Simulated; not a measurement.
# As2Cd2Y, a composed functional: a self-consistent calculation at fixed positions

Program: an electronic-structure code (development build), plane waves with its own PAW datasets. The cell is a known structure type with other elements put in, then strained and with its atoms displaced. It was generated, and needn't be a real material.

## Input

Lengths are in Å, energies in eV and positions fractional. Keys for the starting density, mixing and convergence are left out.

```yaml
crystal:
  lattice:
    - [4.291824, 0.016838, -0.003911]
    - [-2.13133, 3.752698, -0.002651]
    - [-0.006399, -0.008703, 7.018522]
  atoms:
    - { symbol: As, position: [0.337835, 0.667989, 0.241108] }
    - { symbol: As, position: [0.6819, 0.338394, 0.754281] }
    - { symbol: Cd, position: [0.330945, 0.657482, 0.637721] }
    - { symbol: Cd, position: [0.648003, 0.332289, 0.374977] }
    - { symbol: "Y", position: [0.007866, 0.98506, 0.995313] }
kpoints:
  mp_grid: { grid: [5, 5, 3], shift: [0.0, 0.5, 0.0] }
magnetization:
  spin_polarized: false
scf:
  occupations: { method: fermi_dirac, width: 0.0554 }
  lower_state_search: "off"
hamiltonian:
  pseudopotentials: { kind: paw }
  xc: { exchange: b88, correlation: none }
basis:
  ecutwfc: 420
```

## Result

- Free energy: -29862.1266 eV per cell, -5972.4253 eV per atom (its zero depends on the PAW datasets)
- Energy extrapolated to zero smearing: -29862.1109 eV per cell
- Valence electrons: 81
- k-points at the start of the run: 38
- Spin: not polarised

Electrons near each atom are the smooth valence density's integral over a sphere (radii in Å: As 1.40, Cd 1.40, Y 1.40). The spheres may overlap, only waves up to 11 Å⁻¹ are summed, and the values aren't ionic charges.

| Atom | Electrons |
|---|---|
| As 1 | 14.26 |
| As 2 | 14.32 |
| Cd 3 | 18.90 |
| Cd 4 | 18.88 |
| Y 5 | 8.84 |

Long-wave Fourier components of the smooth valence density, as its integral over the cell times exp(-iG·r), in electrons:

| h k l | d, Å | Re | Im |
|---|---|---|---|
| 0 0 1 | 7.019 | -14.5 | 1.28 |
| 0 1 0 | 3.761 | -21.2 | 0.35 |
| 1 0 0 | 3.740 | -20.8 | -0.74 |
| 1 -1 0 | 3.715 | -18.6 | -0.87 |
| 0 0 2 | 3.509 | -18.4 | -0.08 |
| 0 1 -1 | 3.318 | 14.8 | 3.07 |
| 0 1 1 | 3.312 | 16.0 | 0.69 |
| 1 0 -1 | 3.305 | 17.2 | -2.63 |
| 1 0 1 | 3.297 | 14.6 | 1.54 |
| 1 -1 -1 | 3.284 | 14.1 | 2.07 |
| 1 -1 1 | 3.283 | 13.0 | -1.07 |
| 0 1 -2 | 2.569 | -7.08 | -2.40 |
| 1 0 -2 | 2.563 | 34.7 | 1.71 |
| 0 1 2 | 2.563 | 35.9 | -0.28 |

This state isn't known to be the ground state.
